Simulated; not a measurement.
# SnTaH3, PBE: a self-consistent calculation at fixed positions

Program: an electronic-structure code (development build), plane waves with its own PAW datasets. The cell is a known structure type with other elements put in, at an estimated volume. It was generated, and needn't be a real material.

## Input

Lengths are in Å, energies in eV and positions fractional. Keys for the starting density, mixing and convergence are left out.

```yaml
crystal:
  lattice:
    - [3.879488, 0.0, 0.0]
    - [0.0, 3.879488, 0.0]
    - [0.0, 0.0, 3.879488]
  atoms:
    - { symbol: Sn, position: [0.0, 0.0, 0.0] }
    - { symbol: Ta, position: [0.5, 0.5, 0.5] }
    - { symbol: H, position: [0.0, 0.5, 0.5] }
    - { symbol: H, position: [0.5, 0.0, 0.5] }
    - { symbol: H, position: [0.5, 0.5, 0.0] }
kpoints:
  mp_grid: { grid: [5, 5, 5], shift: [0.0, 0.0, 0.0] }
magnetization:
  spin_polarized: false
scf:
  occupations: { method: fermi_dirac, width: 0.1338 }
  lower_state_search: "off"
hamiltonian:
  pseudopotentials: { kind: paw }
  xc: pbe
basis:
  ecutwfc: 420
```

## Result

- Free energy: -16002.4963 eV per cell, -3200.4993 eV per atom (its zero depends on the PAW datasets)
- Energy extrapolated to zero smearing: -16002.4358 eV per cell
- Valence electrons: 30
- k-points at the start of the run: 10
- Spin: not polarised

Electrons near each atom are the smooth valence density's integral over a sphere (radii in Å: Sn 1.40, Ta 1.40, H 0.66). The spheres may overlap, only waves up to 11 Å⁻¹ are summed, and the values aren't ionic charges.

| Atom | Electrons |
|---|---|
| Sn 1 | 12.07 |
| Ta 2 | 11.12 |
| H 3 | 0.69 |
| H 4 | 0.69 |
| H 5 | 0.69 |

Long-wave Fourier components of the smooth valence density, as its integral over the cell times exp(-iG·r), in electrons:

| h k l | d, Å | Re | Im |
|---|---|---|---|
| 0 0 1 | 3.880 | 0.65 | 0.00 |
| 0 1 0 | 3.880 | 0.65 | 0.00 |
| 1 0 0 | 3.880 | 0.65 | 0.00 |
| 0 1 1 | 2.743 | 12.6 | 0.00 |
| 0 1 -1 | 2.743 | 12.6 | 0.00 |
| 1 0 1 | 2.743 | 12.6 | 0.00 |
| 1 0 -1 | 2.743 | 12.6 | 0.00 |
| 1 1 0 | 2.743 | 12.6 | 0.00 |
| 1 -1 0 | 2.743 | 12.6 | 0.00 |
| 1 1 1 | 2.240 | 3.30 | 0.00 |
| 1 1 -1 | 2.240 | 3.30 | 0.00 |
| 1 -1 1 | 2.240 | 3.30 | 0.00 |
| 1 -1 -1 | 2.240 | 3.30 | 0.00 |
| 0 0 2 | 1.940 | 9.52 | 0.00 |

This state isn't known to be the ground state.
